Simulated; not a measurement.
# Ga9K3, PBE: a self-consistent calculation at fixed positions

Program: an electronic-structure code (development build), plane waves with its own PAW datasets. The cell is strained, with displaced atoms. It was generated, and needn't be a real material.

## Input

Lengths are in Å, energies in eV and positions fractional. Keys for the starting density, mixing and convergence are left out.

```yaml
crystal:
  lattice:
    - [-0.130295, 6.148891, -0.025007]
    - [6.104365, -0.130295, -0.043746]
    - [3.038596, 3.038772, -7.333742]
  atoms:
    - { symbol: Ga, position: [0.417678, 0.7177, 0.221769] }
    - { symbol: Ga, position: [0.316029, 0.599866, 0.782435] }
    - { symbol: Ga, position: [0.440039, 0.147045, 0.196943] }
    - { symbol: Ga, position: [0.89898, 0.608183, 0.782798] }
    - { symbol: Ga, position: [0.195571, 0.451544, 0.54189] }
    - { symbol: Ga, position: [0.585506, 0.768806, 0.410198] }
    - { symbol: Ga, position: [0.236919, 0.991734, 0.533212] }
    - { symbol: Ga, position: [0.011444, 0.784204, 0.444696] }
    - { symbol: K, position: [0.840065, 0.434796, 0.238267] }
    - { symbol: K, position: [0.648026, 0.110118, 0.758949] }
    - { symbol: K, position: [0.990453, 0.018515, 0.013626] }
    - { symbol: Ga, position: [0.49818, 0.509849, 0.003757] }
kpoints:
  mp_grid: { grid: [3, 3, 3], shift: [0.0, 0.5, 0.5] }
magnetization:
  spin_polarized: false
scf:
  occupations: { method: fermi_dirac }
  lower_state_search: "off"
hamiltonian:
  pseudopotentials: { kind: paw }
  xc: pbe
basis:
  ecutwfc: 420
```

## Result

- Free energy: -38660.0930 eV per cell, -3221.6744 eV per atom (its zero depends on the PAW datasets)
- Energy extrapolated to zero smearing: -38660.0614 eV per cell
- Valence electrons: 144
- k-points at the start of the run: 14
- Spin: not polarised

Electrons near each atom are the smooth valence density's integral over a sphere (radii in Å: Ga 1.40, K 1.40). The spheres may overlap, only waves up to 11 Å⁻¹ are summed, and the values aren't ionic charges.

| Atom | Electrons |
|---|---|
| Ga 1 | 12.35 |
| Ga 2 | 12.03 |
| Ga 3 | 12.31 |
| Ga 4 | 12.19 |
| Ga 5 | 12.16 |
| Ga 6 | 12.20 |
| Ga 7 | 12.19 |
| Ga 8 | 12.26 |
| K 9 | 7.89 |
| K 10 | 7.85 |
| K 11 | 7.87 |
| Ga 12 | 12.45 |

Long-wave Fourier components of the smooth valence density, as its integral over the cell times exp(-iG·r), in electrons:

| h k l | d, Å | Re | Im |
|---|---|---|---|
| 0 0 1 | 7.299 | -13.1 | -5.54 |
| 1 0 1 | 5.681 | -13.3 | 34.1 |
| 0 1 1 | 5.657 | -9.33 | -28.6 |
| 1 0 0 | 5.646 | -14.5 | -18.7 |
| 0 1 0 | 5.599 | -14.7 | 28.3 |
| 1 -1 0 | 4.424 | 0.16 | -1.06 |
| 1 1 1 | 4.240 | 0.28 | 2.08 |
| 0 1 2 | 3.831 | -11.9 | -4.04 |
| 1 0 2 | 3.831 | 0.11 | -9.03 |
| 1 0 -1 | 3.799 | -16.5 | -3.36 |
| 1 -1 -1 | 3.791 | 11.5 | 5.24 |
| 0 1 -1 | 3.777 | -10.7 | -2.61 |
| 1 -1 1 | 3.776 | 4.45 | -1.46 |
| 1 1 2 | 3.692 | 11.4 | -1.32 |

This state isn't known to be the ground state.
